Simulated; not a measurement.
# Cs2B2H8, a composed functional: a self-consistent calculation at fixed positions

Program: an electronic-structure code (development build), plane waves with its own PAW datasets. The cell is a known structure type with other elements put in, at an estimated volume, with no exact symmetry. It was generated, and needn't be a real material.

## Input

Lengths are in Å, energies in eV and positions fractional. Keys for the starting density, mixing and convergence are left out.

```yaml
crystal:
  lattice:
    - [5.84387839, -0.00366434, 0.01630712]
    - [-0.00366434, 5.78915811, 0.02543031]
    - [0.01188037, 0.01852695, 4.29013203]
  atoms:
    - { symbol: Cs, position: [0.244834, 0.260807, 0.320003] }
    - { symbol: Cs, position: [0.770409, 0.726128, 0.639428] }
    - { symbol: B, position: [0.264962, 0.733749, 0.971645] }
    - { symbol: B, position: [0.740062, 0.228302, 0.013755] }
    - { symbol: H, position: [0.416815, 0.749459, 0.183574] }
    - { symbol: H, position: [0.756719, 0.407135, 0.152806] }
    - { symbol: H, position: [0.065985, 0.768409, 0.153448] }
    - { symbol: H, position: [0.747657, 0.12493, 0.149149] }
    - { symbol: H, position: [0.908874, 0.273336, 0.832399] }
    - { symbol: H, position: [0.260724, 0.58486, 0.794191] }
    - { symbol: H, position: [0.563946, 0.284362, 0.837887] }
    - { symbol: H, position: [0.254948, 0.932234, 0.860609] }
kpoints:
  mp_grid: { grid: [3, 3, 4], shift: [0.5, 0.5, 0.5] }
magnetization:
  spin_polarized: false
scf:
  occupations: { method: fermi_dirac, width: 0.0528 }
  lower_state_search: "off"
hamiltonian:
  pseudopotentials: { kind: paw }
  xc:
    exchange: { pbe: { weight: 1.0, kappa: 0.664, mu: 0.1548 } }
    correlation: { pbe: { weight: 1.0, beta: 0.0683 } }
basis:
  ecutwfc: 420
```

## Result

- Free energy: -11640.1666 eV per cell, -970.0139 eV per atom (its zero depends on the PAW datasets)
- Energy extrapolated to zero smearing: -11640.1666 eV per cell
- Valence electrons: 32
- k-points at the start of the run: 18
- Spin: not polarised

Electrons near each atom are the smooth valence density's integral over a sphere (radii in Å: Cs 1.40, B 1.15, H 0.66). The spheres may overlap, only waves up to 11 Å⁻¹ are summed, and the values aren't ionic charges.

| Atom | Electrons |
|---|---|
| Cs 1 | 6.71 |
| Cs 2 | 6.71 |
| B 3 | 3.39 |
| B 4 | 3.89 |
| H 5 | 0.73 |
| H 6 | 0.79 |
| H 7 | 0.67 |
| H 8 | 1.14 |
| H 9 | 0.73 |
| H 10 | 0.82 |
| H 11 | 0.71 |
| H 12 | 0.76 |

Long-wave Fourier components of the smooth valence density, as its integral over the cell times exp(-iG·r), in electrons:

| h k l | d, Å | Re | Im |
|---|---|---|---|
| 1 0 0 | 5.844 | 0.56 | 0.04 |
| 0 1 0 | 5.789 | -1.61 | -0.37 |
| 0 0 1 | 4.290 | 2.42 | -0.45 |
| 1 -1 0 | 4.115 | 2.07 | -0.70 |
| 1 1 0 | 4.110 | -2.01 | 0.19 |
| 1 0 1 | 3.467 | -5.19 | -0.33 |
| 0 1 1 | 3.461 | -4.98 | -1.67 |
| 1 0 -1 | 3.449 | 3.98 | -0.62 |
| 0 1 -1 | 3.432 | 6.25 | -0.64 |
| 1 1 1 | 2.983 | 7.52 | 0.47 |
| 1 -1 -1 | 2.973 | -8.05 | 0.68 |
| 1 -1 1 | 2.966 | -6.41 | -0.10 |
| 1 1 -1 | 2.953 | 7.27 | -0.29 |
| 2 0 0 | 2.922 | -9.52 | 1.01 |

This state isn't known to be the ground state.
